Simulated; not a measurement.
# Ba4Pd8O8, r2SCAN: a self-consistent calculation at fixed positions

Program: an electronic-structure code (development build), plane waves with its own PAW datasets. The cell is a slab in vacuum. It was generated, and needn't be a real material.

## Input

Lengths are in Å, energies in eV and positions fractional. Keys for the starting density, mixing and convergence are left out.

```yaml
crystal:
  lattice:
    - [6.641213, 0.0, 0.0]
    - [-0.180818, 8.213136, 0.0]
    - [0.0, 0.0, 21.95448517]
  atoms:
    - { symbol: Ba, position: [0.353928, 0.248965, 0.38799442] }
    - { symbol: Ba, position: [0.768132, 0.770919, 0.53607421] }
    - { symbol: Ba, position: [0.855338, 0.006345, 0.39042613] }
    - { symbol: Ba, position: [0.245488, 0.519156, 0.5396307] }
    - { symbol: Pd, position: [0.31945, 0.885756, 0.46272915], spin: 1.0 }
    - { symbol: Pd, position: [0.72603, 0.397528, 0.60890118], spin: 1.0 }
    - { symbol: Pd, position: [0.820083, 0.37678, 0.46641266], spin: 1.0 }
    - { symbol: Pd, position: [0.239589, 0.906641, 0.607992], spin: 1.0 }
    - { symbol: Pd, position: [0.106375, 0.625318, 0.38902894], spin: 1.0 }
    - { symbol: Pd, position: [0.522667, 0.136594, 0.53590291], spin: 1.0 }
    - { symbol: Pd, position: [0.594017, 0.615353, 0.38716463], spin: 1.0 }
    - { symbol: Pd, position: [0.012496, 0.134692, 0.53867139], spin: 1.0 }
    - { symbol: O, position: [0.577219, 0.501898, 0.46069938] }
    - { symbol: O, position: [0.004737, 0.017344, 0.60362995] }
    - { symbol: O, position: [0.066722, 0.749889, 0.45835457] }
    - { symbol: O, position: [0.497238, 0.264279, 0.60186591] }
    - { symbol: O, position: [0.039778, 0.254502, 0.46628898] }
    - { symbol: O, position: [0.466558, 0.778788, 0.61213594] }
    - { symbol: O, position: [0.550708, 0.019005, 0.46529708] }
    - { symbol: O, position: [0.969394, 0.536117, 0.61283538] }
kpoints:
  mp_grid: { grid: [3, 3, 1], shift: [0.5, 0.5, 0.0] }
magnetization:
  spin_polarized: true
scf:
  occupations: { method: fermi_dirac }
hamiltonian:
  pseudopotentials: { kind: paw }
  xc: r2scan
efield:
  axis: 3
  dipole_correction: true
basis:
  ecutwfc: 500
```

## Result

- Free energy: -84283.9268 eV per cell, -4214.1963 eV per atom (its zero depends on the PAW datasets)
- Energy extrapolated to zero smearing: -84283.7493 eV per cell
- Valence electrons: 232
- k-points at the start of the run: 5
- Spin: collinear

Electrons near each atom are the smooth valence density's integral over a sphere (radii in Å: Ba 1.40, Pd 1.40, O 0.95). The spheres may overlap, only waves up to 11 Å⁻¹ are summed, and the values aren't ionic charges. The spin moments are the program's own, from other spheres that don't overlap.

| Atom | Electrons | Spin moment, μB |
|---|---|---|
| Ba 1 | 7.33 | 0.01 |
| Ba 2 | 7.37 | 0.00 |
| Ba 3 | 7.34 | 0.01 |
| Ba 4 | 7.38 | 0.00 |
| Pd 5 | 17.58 | 0.08 |
| Pd 6 | 17.44 | 0.43 |
| Pd 7 | 17.81 | 0.05 |
| Pd 8 | 17.67 | 0.39 |
| Pd 9 | 17.34 | 0.24 |
| Pd 10 | 17.90 | 0.14 |
| Pd 11 | 17.33 | 0.18 |
| Pd 12 | 18.06 | 0.10 |
| O 13 | 5.72 | 0.10 |
| O 14 | 5.84 | 0.27 |
| O 15 | 5.73 | 0.12 |
| O 16 | 5.74 | 0.32 |
| O 17 | 5.86 | 0.02 |
| O 18 | 5.59 | 0.34 |
| O 19 | 5.83 | 0.03 |
| O 20 | 5.57 | 0.29 |

Long-wave Fourier components of the smooth valence density, as its integral over the cell times exp(-iG·r), in electrons:

| h k l | d, Å | Re | Im |
|---|---|---|---|
| 0 0 1 | 21.954 | -200 | 1.49 |
| 0 0 2 | 10.977 | 121 | -3.28 |
| 0 1 0 | 8.213 | 0.02 | -2.68 |
| 0 1 1 | 7.692 | 9.73 | 20.5 |
| 0 1 -1 | 7.692 | -17.1 | -8.24 |
| 0 0 3 | 7.318 | -30.9 | 3.76 |
| 1 0 0 | 6.640 | -0.49 | 0.08 |
| 0 1 2 | 6.576 | -9.75 | -37.5 |
| 0 1 -2 | 6.576 | 34.4 | 8.71 |
| 1 0 1 | 6.355 | -0.67 | -0.04 |
| 1 0 -1 | 6.355 | 0.75 | -0.86 |
| 1 0 2 | 5.681 | 2.06 | 0.86 |
| 1 0 -2 | 5.681 | -0.08 | 1.96 |
| 0 0 4 | 5.489 | -31.8 | -0.66 |

This state isn't known to be the ground state.
